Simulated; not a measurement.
# GeLiAl, a composed functional with spin-orbit coupling: a self-consistent calculation at fixed positions

Program: an electronic-structure code (development build), plane waves with its own PAW datasets. The cell is strained, with displaced atoms. It was generated, and needn't be a real material.

## Input

Lengths are in Å, energies in eV and positions fractional. Keys for the starting density, mixing and convergence are left out.

```yaml
crystal:
  lattice:
    - [0.013927, 3.057776, 2.946845]
    - [2.960764, 0.047165, 2.913606]
    - [3.003903, 3.067677, 0.004026]
  atoms:
    - { symbol: Ge, position: [0.521741, 0.453544, 0.490744] }
    - { symbol: Li, position: [0.758471, 0.771723, 0.773001] }
    - { symbol: Al, position: [0.200898, 0.175238, 0.316909] }
kpoints:
  mp_grid: { grid: [3, 3, 3], shift: [0, 0, 0] }
magnetization:
  noncollinear: true
  spin_orbit: true
scf:
  occupations: { method: gaussian, width: 0.2819 }
hamiltonian:
  pseudopotentials: { kind: paw_fr }
  xc:
    exchange: pbe
    correlation: pbe
    exx: [{ coeff: 0.194, omega: 0.453 }, { coeff: 0.077 }]
basis:
  ecutwfc: 420
```

## Result

The hybrid ran on the mesh above. Its free energy and density were then corrected to a 5×5×5 mesh, by adding the change that a PBE run showed between the two meshes.

- Free energy: -5038.0303 eV per cell, -1679.3434 eV per atom (its zero depends on the PAW datasets)
- Valence electrons: 20
- k-points at the start of the run: 14
- Spin: spinor wavefunctions, with every site's spin moment under 0.01 μB

Electrons near each atom are the smooth valence density's integral over a sphere (radii in Å: Ge 1.40, Li 1.40, Al 1.40). The spheres may overlap, only waves up to 11 Å⁻¹ are summed, and the values aren't ionic charges.

| Atom | Electrons |
|---|---|
| Ge 1 | 13.27 |
| Li 2 | 3.00 |
| Al 3 | 2.10 |

Long-wave Fourier components of the smooth valence density, as the integral over the cell of the density times exp(-iG·r), in electrons:

| h k l | d, Å | Re | Im |
|---|---|---|---|
| 1 1 1 | 3.465 | -11.3 | -3.39 |
| 0 0 1 | 3.459 | -10.5 | 0.64 |
| 1 0 0 | 3.445 | -10.1 | 2.67 |
| 0 1 0 | 3.394 | -9.35 | -1.73 |
| 1 0 1 | 3.038 | 7.46 | -0.34 |
| 0 1 1 | 2.975 | 6.87 | 3.85 |
| 1 1 0 | 2.928 | 7.39 | 1.54 |
| 1 1 2 | 2.146 | 8.77 | 1.34 |
| 2 1 1 | 2.122 | 8.90 | -0.06 |
| 1 -1 0 | 2.106 | 8.17 | -2.97 |
| 1 0 -1 | 2.097 | 8.79 | -1.37 |
| 0 1 -1 | 2.095 | 8.73 | 1.70 |
| 1 2 1 | 2.076 | 7.80 | 2.85 |
| 2 1 2 | 1.837 | -5.94 | 0.48 |

This state isn't known to be the ground state.
